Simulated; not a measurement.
# Ga2Ca2N2, r2SCAN: a self-consistent calculation at fixed positions

Program: an electronic-structure code (development build), plane waves with its own PAW datasets. The cell is strained, with displaced atoms. It was generated, and needn't be a real material.

## Input

Lengths are in Å, energies in eV and positions fractional. Keys for the starting density, mixing and convergence are left out.

```yaml
crystal:
  lattice:
    - [3.536164, 0.010029, -0.003223]
    - [0.010029, 3.641417, -0.039385]
    - [-0.006823, -0.083381, 7.481909]
  atoms:
    - { symbol: Ga, position: [0.042362, 0.421478, 0.086032] }
    - { symbol: Ga, position: [0.554885, 0.088899, 0.894841] }
    - { symbol: Ca, position: [0.995984, 0.560892, 0.697826] }
    - { symbol: Ca, position: [0.424396, 0.064908, 0.339566] }
    - { symbol: "N", position: [0.9968, 0.513435, 0.319256] }
    - { symbol: "N", position: [0.449302, 0.947687, 0.658733] }
kpoints:
  mp_grid: { grid: [5, 5, 3], shift: [0.5, 0.5, 0.0] }
magnetization:
  spin_polarized: false
scf:
  occupations: { method: fermi_dirac, width: 0.0311 }
  lower_state_search: "off"
hamiltonian:
  pseudopotentials: { kind: paw }
  xc: r2scan
basis:
  ecutwfc: 500
```

## Result

- Free energy: -11996.7778 eV per cell, -1999.4630 eV per atom (its zero depends on the PAW datasets)
- Energy extrapolated to zero smearing: -11996.7755 eV per cell
- Valence electrons: 56
- k-points at the start of the run: 38
- Spin: not polarised

Electrons near each atom are the smooth valence density's integral over a sphere (radii in Å: Ga 1.40, Ca 1.40, N 1.02). The spheres may overlap, only waves up to 11 Å⁻¹ are summed, and the values aren't ionic charges.

| Atom | Electrons |
|---|---|
| Ga 1 | 12.62 |
| Ga 2 | 12.46 |
| Ca 3 | 8.72 |
| Ca 4 | 8.65 |
| N 5 | 4.89 |
| N 6 | 4.86 |

Long-wave Fourier components of the smooth valence density, as the integral over the cell of the density times exp(-iG·r), in electrons:

| h k l | d, Å | Re | Im |
|---|---|---|---|
| 0 0 1 | 7.481 | 7.66 | 1.76 |
| 0 0 2 | 3.740 | -5.12 | 2.27 |
| 0 1 0 | 3.641 | -0.61 | -8.54 |
| 1 0 0 | 3.536 | 1.15 | -3.19 |
| 0 1 -1 | 3.302 | 1.80 | -13.8 |
| 0 1 1 | 3.246 | -6.45 | -2.53 |
| 1 0 -1 | 3.199 | 6.68 | 8.62 |
| 1 0 1 | 3.195 | -2.54 | -3.84 |
| 0 1 -2 | 2.638 | -3.71 | -19.6 |
| 0 1 2 | 2.581 | 5.17 | 10.9 |
| 1 0 -2 | 2.572 | 2.48 | 17.5 |
| 1 0 2 | 2.567 | -4.38 | -15.6 |
| 1 1 0 | 2.544 | -27.8 | 4.35 |
| 1 -1 0 | 2.530 | -27.3 | -1.92 |

This state isn't known to be the ground state.
